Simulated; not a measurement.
# TlSe2Ge2, a composed functional: a self-consistent calculation at fixed positions

Program: an electronic-structure code (development build), plane waves with its own PAW datasets. The cell is a known structure type with other elements put in, at an estimated volume. It was generated, and needn't be a real material.

## Input

Lengths are in Å, energies in eV and positions fractional. Keys for the starting density, mixing and convergence are left out.

```yaml
crystal:
  lattice:
    - [0.0, 3.962616, 0.0]
    - [3.962616, 0.0, 0.0]
    - [1.981308, 1.981308, -6.950196]
  atoms:
    - { symbol: Tl, position: [0.0, 0.0, 0.0] }
    - { symbol: Se, position: [0.3537, 0.3537, 0.2926] }
    - { symbol: Se, position: [0.6463, 0.6463, 0.7074] }
    - { symbol: Ge, position: [0.75, 0.25, 0.5] }
    - { symbol: Ge, position: [0.25, 0.75, 0.5] }
kpoints:
  mp_grid: { grid: [5, 5, 3], shift: [0.0, 0.0, 0.0] }
magnetization:
  spin_polarized: false
scf:
  occupations: { method: fermi_dirac }
  lower_state_search: "off"
hamiltonian:
  pseudopotentials: { kind: paw }
  xc: { exchange: r2scan, correlation: pbesol }
basis:
  ecutwfc: 500
```

## Result

- Free energy: -31053.3842 eV per cell, -6210.6768 eV per atom (its zero depends on the PAW datasets)
- Energy extrapolated to zero smearing: -31053.3434 eV per cell
- Valence electrons: 73
- k-points at the start of the run: 24
- Spin: not polarised

Electrons near each atom are the smooth valence density's integral over a sphere (radii in Å: Tl 1.40, Se 1.40, Ge 1.40). The spheres may overlap, only waves up to 11 Å⁻¹ are summed, and the values aren't ionic charges.

| Atom | Electrons |
|---|---|
| Tl 1 | 11.10 |
| Se 2 | 15.25 |
| Se 3 | 15.25 |
| Ge 4 | 13.22 |
| Ge 5 | 13.22 |

Long-wave Fourier components of the smooth valence density, as its integral over the cell times exp(-iG·r), in electrons:

| h k l | d, Å | Re | Im |
|---|---|---|---|
| 0 0 1 | 6.950 | -22.0 | 0.00 |
| 0 1 0 | 3.811 | -6.46 | 0.00 |
| 0 1 1 | 3.811 | -6.46 | 0.00 |
| 1 0 0 | 3.811 | -6.46 | 0.00 |
| 1 0 1 | 3.811 | -6.46 | 0.00 |
| 0 0 2 | 3.475 | 8.40 | 0.00 |
| 0 1 2 | 3.011 | 27.2 | 0.00 |
| 0 1 -1 | 3.011 | 27.2 | 0.00 |
| 1 0 2 | 3.011 | 27.2 | 0.00 |
| 1 0 -1 | 3.011 | 27.2 | 0.00 |
| 1 1 1 | 2.802 | 8.62 | 0.00 |
| 1 -1 0 | 2.802 | 8.62 | 0.00 |
| 1 1 0 | 2.599 | 18.3 | 0.00 |
| 1 1 2 | 2.599 | 18.3 | 0.00 |

This state isn't known to be the ground state.
